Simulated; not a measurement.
# TlBiGa2, PBE: a self-consistent calculation at fixed positions

Program: an electronic-structure code (development build), plane waves with its own PAW datasets. The cell is a known structure type with other elements put in, then strained and with its atoms displaced. It was generated, and needn't be a real material.

## Input

Lengths are in Å, energies in eV and positions fractional. Keys for the starting density, mixing and convergence are left out.

```yaml
crystal:
  lattice:
    - [1.874523, 3.30296, 0.021927]
    - [-2.082701, 3.423152, 0.000514]
    - [0.107431, -2.219021, 7.10393]
  atoms:
    - { symbol: Tl, position: [0.450602, 0.563357, 0.482035] }
    - { symbol: Bi, position: [0.98801, 0.988478, 0.00164] }
    - { symbol: Ga, position: [0.294457, 0.232801, 0.785898] }
    - { symbol: Ga, position: [0.793174, 0.752117, 0.200101] }
kpoints:
  mp_grid: { grid: [6, 5, 3], shift: [0.5, 0.5, 0.5] }
magnetization:
  spin_polarized: false
scf:
  occupations: { method: methfessel_paxton, width: 0.0832 }
  lower_state_search: "off"
hamiltonian:
  pseudopotentials: { kind: paw }
  xc: pbe
basis:
  ecutwfc: 420
```

## Result

- Free energy: -31404.7996 eV per cell, -7851.1999 eV per atom (its zero depends on the PAW datasets)
- Energy extrapolated to zero smearing: -31404.7996 eV per cell
- Valence electrons: 54
- k-points at the start of the run: 45
- Spin: not polarised

Electrons near each atom are the smooth valence density's integral over a sphere (radii in Å: Tl 1.40, Bi 1.40, Ga 1.40). The spheres may overlap, only waves up to 11 Å⁻¹ are summed, and the values aren't ionic charges.

| Atom | Electrons |
|---|---|
| Tl 1 | 11.28 |
| Bi 2 | 13.16 |
| Ga 3 | 11.99 |
| Ga 4 | 12.19 |

Long-wave Fourier components of the smooth valence density, as its integral over the cell times exp(-iG·r), in electrons:

| h k l | d, Å | Re | Im |
|---|---|---|---|
| 0 0 1 | 7.111 | 8.17 | -1.14 |
| 0 0 2 | 3.555 | 0.32 | 0.13 |
| 0 1 0 | 3.451 | 2.96 | 3.79 |
| 0 1 -1 | 3.332 | -2.67 | -3.09 |
| 1 1 -1 | 3.314 | -4.73 | 4.53 |
| 1 0 0 | 3.285 | 1.37 | -1.63 |
| 1 1 0 | 3.210 | -2.54 | 4.84 |
| 1 0 -1 | 3.157 | -1.63 | 7.78 |
| 0 1 1 | 2.918 | 31.5 | 0.20 |
| 1 0 1 | 2.834 | 29.7 | -0.74 |
| 1 1 -2 | 2.833 | 27.3 | -5.26 |
| 0 1 -2 | 2.715 | -7.62 | 4.63 |
| 1 1 1 | 2.648 | -2.68 | 1.45 |
| 1 0 -2 | 2.603 | -7.12 | 3.19 |

This state isn't known to be the ground state.
